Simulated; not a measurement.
# PO2Dy2, r2SCAN: a self-consistent calculation at fixed positions

Program: an electronic-structure code (development build), plane waves with its own PAW datasets. The cell is a known structure type with other elements put in, at an estimated volume. It was generated, and needn't be a real material.

## Input

Lengths are in Å, energies in eV and positions fractional. Keys for the starting density, mixing and convergence are left out.

```yaml
crystal:
  lattice:
    - [0.0, 3.71821, 0.0]
    - [3.71821, 0.0, 0.0]
    - [1.859105, 1.859105, -5.877167]
  atoms:
    - { symbol: P, position: [0.0, 0.0, 0.0] }
    - { symbol: O, position: [0.25, 0.75, 0.5] }
    - { symbol: O, position: [0.75, 0.25, 0.5] }
    - { symbol: Dy, position: [0.33839, 0.33839, 0.32322] }
    - { symbol: Dy, position: [0.66161, 0.66161, 0.67678] }
kpoints:
  mp_grid: { grid: [5, 5, 3], shift: [0.0, 0.0, 0.5] }
magnetization:
  spin_polarized: false
scf:
  occupations: { method: fermi_dirac, width: 0.0264 }
hamiltonian:
  pseudopotentials: { kind: paw }
  xc: r2scan
basis:
  ecutwfc: 500
```

## Result

- Free energy: -23130.7278 eV per cell, -4626.1456 eV per atom (its zero depends on the PAW datasets)
- Energy extrapolated to zero smearing: -23130.6926 eV per cell
- Valence electrons: 57
- k-points at the start of the run: 38 (the crystal's symmetry wasn't imposed)
- Spin: not polarised

Electrons near each atom are the smooth valence density's integral over a sphere (radii in Å: P 1.39, O 0.95, Dy 1.40). The spheres may overlap, only waves up to 11 Å⁻¹ are summed, and the values aren't ionic charges.

| Atom | Electrons |
|---|---|
| P 1 | 4.22 |
| O 2 | 5.89 |
| O 3 | 5.89 |
| Dy 4 | 18.19 |
| Dy 5 | 18.19 |

Long-wave Fourier components of the smooth valence density, as its integral over the cell times exp(-iG·r), in electrons:

| h k l | d, Å | Re | Im |
|---|---|---|---|
| 0 0 1 | 5.877 | -22.6 | 0.00 |
| 0 1 0 | 3.545 | -12.3 | 0.02 |
| 0 1 1 | 3.545 | -12.3 | 0.02 |
| 1 0 0 | 3.545 | -12.3 | -0.02 |
| 1 0 1 | 3.545 | -12.3 | -0.02 |
| 0 0 2 | 2.939 | -4.41 | 0.00 |
| 0 1 2 | 2.697 | 24.5 | -0.03 |
| 0 1 -1 | 2.697 | 24.5 | -0.03 |
| 1 0 2 | 2.697 | 24.5 | 0.03 |
| 1 0 -1 | 2.697 | 24.5 | 0.03 |
| 1 1 1 | 2.629 | 15.6 | 0.00 |
| 1 -1 0 | 2.629 | 15.6 | 0.06 |
| 1 1 0 | 2.400 | -0.81 | 0.00 |
| 1 1 2 | 2.400 | -0.81 | 0.00 |

This state isn't known to be the ground state.
